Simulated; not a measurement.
# Ru2Ge2Nd, a composed functional: a self-consistent calculation at fixed positions

Program: an electronic-structure code (development build), plane waves with its own PAW datasets. The cell is a slab in vacuum. It was generated, and needn't be a real material.

## Input

Lengths are in Å, energies in eV and positions fractional. Keys for the starting density, mixing and convergence are left out.

```yaml
crystal:
  lattice:
    - [5.705776, 0.0, 0.0]
    - [1.61104, 3.887274, 0.0]
    - [0.0, 0.0, 19.75119921]
  atoms:
    - { symbol: Ru, position: [0.742156, 0.609882, 0.54969602] }
    - { symbol: Ru, position: [0.57824, 0.186485, 0.44075801] }
    - { symbol: Ge, position: [0.522934, 0.289419, 0.56964638] }
    - { symbol: Ge, position: [0.792769, 0.645378, 0.43035362] }
    - { symbol: Nd, position: [0.144413, 0.936985, 0.5038978] }
kpoints:
  mp_grid: { grid: [4, 5, 1], shift: [0.0, 0.5, 0.0] }
magnetization:
  spin_polarized: false
scf:
  occupations: { method: gaussian, width: 0.2961 }
  lower_state_search: standard
hamiltonian:
  pseudopotentials: { kind: paw }
  xc: { exchange: r2scan, correlation: pbe }
efield:
  axis: 3
  dipole_correction: true
basis:
  ecutwfc: 500
```

## Result

- Free energy: -27722.9880 eV per cell, -5544.5976 eV per atom (its zero depends on the PAW datasets)
- Energy extrapolated to zero smearing: -27722.6993 eV per cell
- Valence electrons: 74
- k-points at the start of the run: 11
- Spin: not polarised

Electrons near each atom are the smooth valence density's integral over a sphere (radii in Å: Ru 1.40, Ge 1.40, Nd 1.40). The spheres may overlap, only waves up to 11 Å⁻¹ are summed, and the values aren't ionic charges.

| Atom | Electrons |
|---|---|
| Ru 1 | 15.27 |
| Ru 2 | 15.22 |
| Ge 3 | 13.23 |
| Ge 4 | 13.45 |
| Nd 5 | 11.48 |

Long-wave Fourier components of the smooth valence density, as the integral over the cell of the density times exp(-iG·r), in electrons:

| h k l | d, Å | Re | Im |
|---|---|---|---|
| 0 0 1 | 19.751 | -68.5 | -0.56 |
| 0 0 2 | 9.876 | 53.5 | 0.78 |
| 0 0 3 | 6.584 | -32.8 | -0.48 |
| 1 0 0 | 5.271 | -14.9 | 25.1 |
| 1 0 1 | 5.093 | 15.8 | -24.8 |
| 1 0 -1 | 5.093 | 10.5 | -20.3 |
| 0 0 4 | 4.938 | 11.3 | -0.35 |
| 1 0 2 | 4.650 | -12.8 | 19.5 |
| 1 0 -2 | 4.650 | -3.88 | 11.8 |
| 1 0 3 | 4.115 | 6.64 | -10.2 |
| 1 0 -3 | 4.115 | -3.22 | -1.68 |
| 0 0 5 | 3.950 | 7.15 | 1.53 |
| 1 1 0 | 3.928 | -4.53 | 4.06 |
| 0 1 0 | 3.887 | -6.03 | -2.04 |

This state isn't known to be the ground state. Spin polarisation was switched off, and a magnetic state may lie much lower.
